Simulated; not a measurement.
# BaTiF3, HSE06: a self-consistent calculation at fixed positions

Program: an electronic-structure code (development build), plane waves with its own PAW datasets. The cell is a known structure type with other elements put in, at an estimated volume. It was generated, and needn't be a real material.

## Input

Lengths are in Å, energies in eV and positions fractional. Keys for the starting density, mixing and convergence are left out.

```yaml
crystal:
  lattice:
    - [-4.13427002, 0.0, 0.0]
    - [0.0, -2.94206629, 2.94984267]
    - [0.0, 2.94206629, 2.94984267]
  atoms:
    - { symbol: Ba, position: [0.0, 0.0, 0.0] }
    - { symbol: Ti, position: [0.5, 0.5169, 0.5169], spin: 1.0 }
    - { symbol: F, position: [0.0, 0.401, 0.401] }
    - { symbol: F, position: [0.5, 0.9926, 0.5046] }
    - { symbol: F, position: [0.5, 0.5046, 0.9926] }
kpoints:
  mp_grid: { grid: [3, 3, 3], shift: [0, 0, 0] }
magnetization:
  spin_polarized: true
scf:
  occupations: { method: cold, width: 0.1635 }
hamiltonian:
  pseudopotentials: { kind: paw }
  xc: hse06
basis:
  ecutwfc: 420
```

## Result

The hybrid ran on the mesh above. Its free energy and density were then corrected to a 4×4×4 mesh, by adding the change that a PBE run showed between the two meshes.

- Free energy: -10882.7669 eV per cell, -2176.5534 eV per atom (its zero depends on the PAW datasets)
- Valence electrons: 43
- k-points at the start of the run: 8
- Spin: collinear
- Total spin moment of the cell: about 3.0 μB

Electrons near each atom are the smooth valence density's integral over a sphere (radii in Å: Ba 1.40, Ti 1.40, F 0.96). The spheres may overlap, only waves up to 11 Å⁻¹ are summed, and the values aren't ionic charges. The spin moments are the program's own, from other spheres that don't overlap.

| Atom | Electrons | Spin moment, μB |
|---|---|---|
| Ba 1 | 7.43 | 0.06 |
| Ti 2 | 11.37 | 1.43 |
| F 3 | 6.80 | 0.05 |
| F 4 | 6.80 | 0.05 |
| F 5 | 6.80 | 0.05 |

Long-wave Fourier components of the smooth valence density, as its integral over the cell times exp(-iG·r), in electrons:

| h k l | d, Å | Re | Im |
|---|---|---|---|
| 0 0 1 | 4.166 | -8.67 | -2.15 |
| 0 1 0 | 4.166 | -8.67 | -2.15 |
| 1 0 0 | 4.134 | -9.79 | 0.00 |
| 0 1 1 | 2.950 | 1.31 | 3.36 |
| 0 1 -1 | 2.942 | 5.24 | 0.00 |
| 1 0 1 | 2.935 | 6.17 | -4.35 |
| 1 0 -1 | 2.935 | 6.17 | 4.35 |
| 1 1 0 | 2.935 | 6.17 | -4.35 |
| 1 -1 0 | 2.935 | 6.17 | 4.35 |
| 1 1 1 | 2.401 | 7.04 | 5.98 |
| 1 -1 -1 | 2.401 | 7.04 | -5.98 |
| 1 1 -1 | 2.397 | 10.2 | 0.00 |
| 1 -1 1 | 2.397 | 10.2 | 0.00 |
| 0 0 2 | 2.083 | 15.9 | 3.02 |

This state isn't known to be the ground state. A hybrid can settle in a wrong state on a partly filled d or f shell, so these values are doubtful.
